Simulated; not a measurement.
# TbO3V, PBEsol: a self-consistent calculation at fixed positions

Program: an electronic-structure code (development build), plane waves with its own PAW datasets. The cell is a known structure type with other elements put in, at an estimated volume. It was generated, and needn't be a real material.

## Input

Lengths are in Å, energies in eV and positions fractional. Keys for the starting density, mixing and convergence are left out.

```yaml
crystal:
  lattice:
    - [3.840051, 0.0, 0.0]
    - [0.0, 3.840051, 0.0]
    - [0.0, 0.0, 3.840051]
  atoms:
    - { symbol: Tb, position: [0.0, 0.0, 0.0] }
    - { symbol: O, position: [0.5, 0.5, 0.0] }
    - { symbol: O, position: [0.0, 0.5, 0.5] }
    - { symbol: O, position: [0.5, 0.0, 0.5] }
    - { symbol: V, position: [0.5, 0.5, 0.5] }
kpoints:
  mp_grid: { grid: [5, 5, 5], shift: [0.5, 0.5, 0.5] }
magnetization:
  spin_polarized: false
scf:
  occupations: { method: methfessel_paxton, width: 0.1662 }
  lower_state_search: "off"
hamiltonian:
  pseudopotentials: { kind: paw }
  xc: pbesol
basis:
  ecutwfc: 420
```

## Result

- Free energy: -14406.2503 eV per cell, -2881.2501 eV per atom (its zero depends on the PAW datasets)
- Energy extrapolated to zero smearing: -14406.2081 eV per cell
- Valence electrons: 50
- k-points at the start of the run: 10
- Spin: not polarised

Electrons near each atom are the smooth valence density's integral over a sphere (radii in Å: Tb 1.40, O 0.95, V 1.40). The spheres may overlap, only waves up to 11 Å⁻¹ are summed, and the values aren't ionic charges.

| Atom | Electrons |
|---|---|
| Tb 1 | 16.79 |
| O 2 | 5.71 |
| O 3 | 5.71 |
| O 4 | 5.71 |
| V 5 | 13.60 |

Long-wave Fourier components of the smooth valence density, as the integral over the cell of the density times exp(-iG·r), in electrons:

| h k l | d, Å | Re | Im |
|---|---|---|---|
| 0 0 1 | 3.840 | -0.96 | 0.00 |
| 0 1 0 | 3.840 | -0.96 | 0.00 |
| 1 0 0 | 3.840 | -0.96 | 0.00 |
| 0 1 1 | 2.715 | 14.2 | 0.00 |
| 0 1 -1 | 2.715 | 14.2 | 0.00 |
| 1 0 1 | 2.715 | 14.2 | 0.00 |
| 1 0 -1 | 2.715 | 14.2 | 0.00 |
| 1 1 0 | 2.715 | 14.2 | 0.00 |
| 1 -1 0 | 2.715 | 14.2 | 0.00 |
| 1 1 1 | 2.217 | 12.8 | 0.00 |
| 1 1 -1 | 2.217 | 12.8 | 0.00 |
| 1 -1 1 | 2.217 | 12.8 | 0.00 |
| 1 -1 -1 | 2.217 | 12.8 | 0.00 |
| 0 0 2 | 1.920 | 21.2 | 0.00 |

This state isn't known to be the ground state. Spin polarisation was switched off, and a magnetic state may lie much lower.
